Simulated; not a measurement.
# Fe2I2F2, RPBE: a self-consistent calculation at fixed positions

Program: an electronic-structure code (development build), plane waves with its own PAW datasets. The cell is a known structure type with other elements put in, at an estimated volume. It was generated, and needn't be a real material.

## Input

Lengths are in Å, energies in eV and positions fractional. Keys for the starting density, mixing and convergence are left out.

```yaml
crystal:
  lattice:
    - [4.173815, 0.0, 0.0]
    - [0.0, 4.173815, 0.0]
    - [0.0, 0.0, 7.140506]
  atoms:
    - { symbol: Fe, position: [0.25, 0.25, 0.1704] }
    - { symbol: Fe, position: [0.75, 0.75, 0.8296] }
    - { symbol: I, position: [0.25, 0.25, 0.6522] }
    - { symbol: I, position: [0.75, 0.75, 0.3478] }
    - { symbol: F, position: [0.75, 0.25, 0.0] }
    - { symbol: F, position: [0.25, 0.75, 0.0] }
kpoints:
  mp_grid: { grid: [4, 4, 3], shift: [0.5, 0.5, 0.0] }
magnetization:
  spin_polarized: false
scf:
  occupations: { method: gaussian, width: 0.2962 }
  lower_state_search: "off"
hamiltonian:
  pseudopotentials: { kind: paw }
  xc: rpbe
basis:
  ecutwfc: 420
```

## Result

- Free energy: -25628.8226 eV per cell, -4271.4704 eV per atom (its zero depends on the PAW datasets)
- Energy extrapolated to zero smearing: -25628.3342 eV per cell
- Valence electrons: 80
- k-points at the start of the run: 6
- Spin: not polarised

Electrons near each atom are the smooth valence density's integral over a sphere (radii in Å: Fe 1.40, I 1.40, F 0.96). The spheres may overlap, only waves up to 11 Å⁻¹ are summed, and the values aren't ionic charges.

| Atom | Electrons |
|---|---|
| Fe 1 | 14.73 |
| Fe 2 | 14.73 |
| I 3 | 14.99 |
| I 4 | 14.99 |
| F 5 | 6.62 |
| F 6 | 6.62 |

Long-wave Fourier components of the smooth valence density, as its integral over the cell times exp(-iG·r), in electrons:

| h k l | d, Å | Re | Im |
|---|---|---|---|
| 0 0 1 | 7.141 | 10.1 | 0.00 |
| 0 1 1 | 3.603 | -2.77 | 0.00 |
| 0 1 -1 | 3.603 | 2.77 | 0.00 |
| 1 0 1 | 3.603 | -2.77 | 0.00 |
| 1 0 -1 | 3.603 | 2.77 | 0.00 |
| 0 0 2 | 3.570 | -9.31 | 0.00 |
| 1 1 0 | 2.951 | -31.5 | 0.00 |
| 1 -1 0 | 2.951 | 31.5 | 0.00 |
| 1 1 1 | 2.728 | 10.7 | 0.00 |
| 1 1 -1 | 2.728 | 10.7 | 0.00 |
| 1 -1 1 | 2.728 | -10.7 | 0.00 |
| 1 -1 -1 | 2.728 | -10.7 | 0.00 |
| 0 1 2 | 2.713 | -35.3 | 0.00 |
| 0 1 -2 | 2.713 | 35.3 | 0.00 |

This state isn't known to be the ground state.
